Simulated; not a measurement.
# Si2Ni4, r2SCANh: a self-consistent calculation at fixed positions

Program: an electronic-structure code (development build), plane waves with its own PAW datasets. The cell is strained, with displaced atoms. It was generated, and needn't be a real material.

## Input

Lengths are in Å, energies in eV and positions fractional. Keys for the starting density, mixing and convergence are left out.

```yaml
crystal:
  lattice:
    - [1.881124, 3.27796, -0.06347]
    - [-1.839407, 3.253875, -0.029639]
    - [-0.043638, -0.069339, 4.78382]
  atoms:
    - { symbol: Si, position: [0.344259, 0.329448, 0.731971], spin: 0.0 }
    - { symbol: Si, position: [0.634874, 0.74237, 0.279254], spin: 0.0 }
    - { symbol: Ni, position: [0.96588, 0.957682, 0.043954], spin: 2.0 }
    - { symbol: Ni, position: [0.043645, 0.950761, 0.511295], spin: 2.0 }
    - { symbol: Ni, position: [0.341715, 0.311437, 0.237917], spin: 2.0 }
    - { symbol: Ni, position: [0.724432, 0.624505, 0.714921], spin: 2.0 }
kpoints:
  mp_grid: { grid: [6, 6, 4], shift: [0, 0, 0] }
magnetization:
  spin_polarized: true
scf:
  occupations: { method: fermi_dirac, width: 0.0505 }
hamiltonian:
  pseudopotentials: { kind: paw }
  xc: r2scanh
basis:
  ecutwfc: 500
```

## Result

- Free energy: -24654.2647 eV per cell, -4109.0441 eV per atom (its zero depends on the PAW datasets)
- Energy extrapolated to zero smearing: -24654.2603 eV per cell
- Valence electrons: 80
- k-points at the start of the run: 76
- Spin: collinear, with every site's spin moment under 0.01 μB

Electrons near each atom are the smooth valence density's integral over a sphere (radii in Å: Si 1.40, Ni 1.38). The spheres may overlap, only waves up to 11 Å⁻¹ are summed, and the values aren't ionic charges.

| Atom | Electrons |
|---|---|
| Si 1 | 4.40 |
| Si 2 | 5.18 |
| Ni 3 | 18.53 |
| Ni 4 | 18.73 |
| Ni 5 | 18.97 |
| Ni 6 | 18.86 |

Long-wave Fourier components of the smooth valence density, as its integral over the cell times exp(-iG·r), in electrons:

| h k l | d, Å | Re | Im |
|---|---|---|---|
| 0 0 1 | 4.782 | -3.59 | -3.56 |
| 1 1 0 | 3.265 | 8.77 | 7.48 |
| 1 0 0 | 3.250 | 15.9 | 1.19 |
| 0 1 0 | 3.215 | 11.1 | 5.08 |
| 1 1 -1 | 2.733 | -22.1 | 10.5 |
| 1 0 -1 | 2.726 | 21.0 | -0.09 |
| 0 1 1 | 2.670 | -17.4 | -10.7 |
| 0 1 -1 | 2.666 | 20.2 | 3.39 |
| 1 1 1 | 2.661 | 20.6 | 6.48 |
| 1 0 1 | 2.651 | -21.2 | 5.05 |
| 0 0 2 | 2.391 | -1.49 | -15.0 |
| 1 1 -2 | 1.956 | 29.0 | 6.39 |
| 1 0 -2 | 1.954 | 21.6 | 3.66 |
| 0 1 2 | 1.920 | 31.5 | 5.35 |

This state isn't known to be the ground state.
